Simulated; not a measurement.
# Pt4Sr2Cd8, a composed functional: a self-consistent calculation at fixed positions

Program: an electronic-structure code (development build), plane waves with its own PAW datasets. The cell is a slab in vacuum. It was generated, and needn't be a real material.

## Input

Lengths are in Å, energies in eV and positions fractional. Keys for the starting density, mixing and convergence are left out.

```yaml
crystal:
  lattice:
    - [8.303981, 0.0, 0.0]
    - [0.103534, -8.372921, 0.0]
    - [0.0, 0.0, 16.616111]
  atoms:
    - { symbol: Pt, position: [0.270398, 0.284037, 0.056785] }
    - { symbol: Pt, position: [0.802634, 0.17587, 0.188917] }
    - { symbol: Pt, position: [0.745545, 0.746363, 0.06498] }
    - { symbol: Pt, position: [0.20391, 0.789259, 0.202916] }
    - { symbol: Sr, position: [0.994079, 0.986658, 0.099131] }
    - { symbol: Sr, position: [0.508295, 0.502076, 0.18928] }
    - { symbol: Cd, position: [0.411615, 0.849651, 0.085316] }
    - { symbol: Cd, position: [0.317986, 0.064294, 0.200399] }
    - { symbol: Cd, position: [0.56576, 0.161019, 0.059788] }
    - { symbol: Cd, position: [0.650351, 0.899072, 0.185843] }
    - { symbol: Cd, position: [0.089868, 0.322095, 0.20394] }
    - { symbol: Cd, position: [0.14095, 0.591414, 0.069246] }
    - { symbol: Cd, position: [0.918183, 0.680547, 0.195324] }
    - { symbol: Cd, position: [0.829767, 0.44804, 0.05493] }
kpoints:
  mp_grid: { grid: [2, 2, 1], shift: [0.0, 0.0, 0.0] }
magnetization:
  spin_polarized: false
scf:
  occupations: { method: fermi_dirac }
  lower_state_search: "off"
hamiltonian:
  pseudopotentials: { kind: paw }
  xc: { exchange: r2scan, correlation: pbe }
basis:
  ecutwfc: 500
```

## Result

- Free energy: -123387.0534 eV per cell, -8813.3610 eV per atom (its zero depends on the PAW datasets)
- Energy extrapolated to zero smearing: -123386.9122 eV per cell
- Valence electrons: 252
- k-points at the start of the run: 4
- Spin: not polarised

Electrons near each atom are the smooth valence density's integral over a sphere (radii in Å: Pt 1.40, Sr 1.40, Cd 1.40). The spheres may overlap, only waves up to 11 Å⁻¹ are summed, and the values aren't ionic charges.

| Atom | Electrons |
|---|---|
| Pt 1 | 16.87 |
| Pt 2 | 16.98 |
| Pt 3 | 17.07 |
| Pt 4 | 17.10 |
| Sr 5 | 8.18 |
| Sr 6 | 7.92 |
| Cd 7 | 18.84 |
| Cd 8 | 18.84 |
| Cd 9 | 18.69 |
| Cd 10 | 18.96 |
| Cd 11 | 18.70 |
| Cd 12 | 18.73 |
| Cd 13 | 18.88 |
| Cd 14 | 18.70 |

Long-wave Fourier components of the smooth valence density, as its integral over the cell times exp(-iG·r), in electrons:

| h k l | d, Å | Re | Im |
|---|---|---|---|
| 0 0 1 | 16.616 | 154 | -168 |
| 0 1 0 | 8.373 | 11.5 | 9.87 |
| 0 0 2 | 8.308 | -14.5 | -161 |
| 1 0 0 | 8.303 | 9.03 | -2.46 |
| 0 1 1 | 7.477 | 8.06 | -13.7 |
| 0 1 -1 | 7.477 | -12.4 | 22.8 |
| 1 0 1 | 7.428 | -7.66 | -9.40 |
| 1 0 -1 | 7.428 | 2.72 | 15.8 |
| 1 1 0 | 5.933 | -52.6 | 2.27 |
| 0 1 2 | 5.897 | -13.1 | -17.1 |
| 0 1 -2 | 5.897 | -36.8 | 4.64 |
| 1 0 2 | 5.873 | -17.0 | 6.49 |
| 1 0 -2 | 5.873 | -19.2 | 11.1 |
| 1 -1 0 | 5.860 | -35.8 | -5.83 |

This state isn't known to be the ground state.
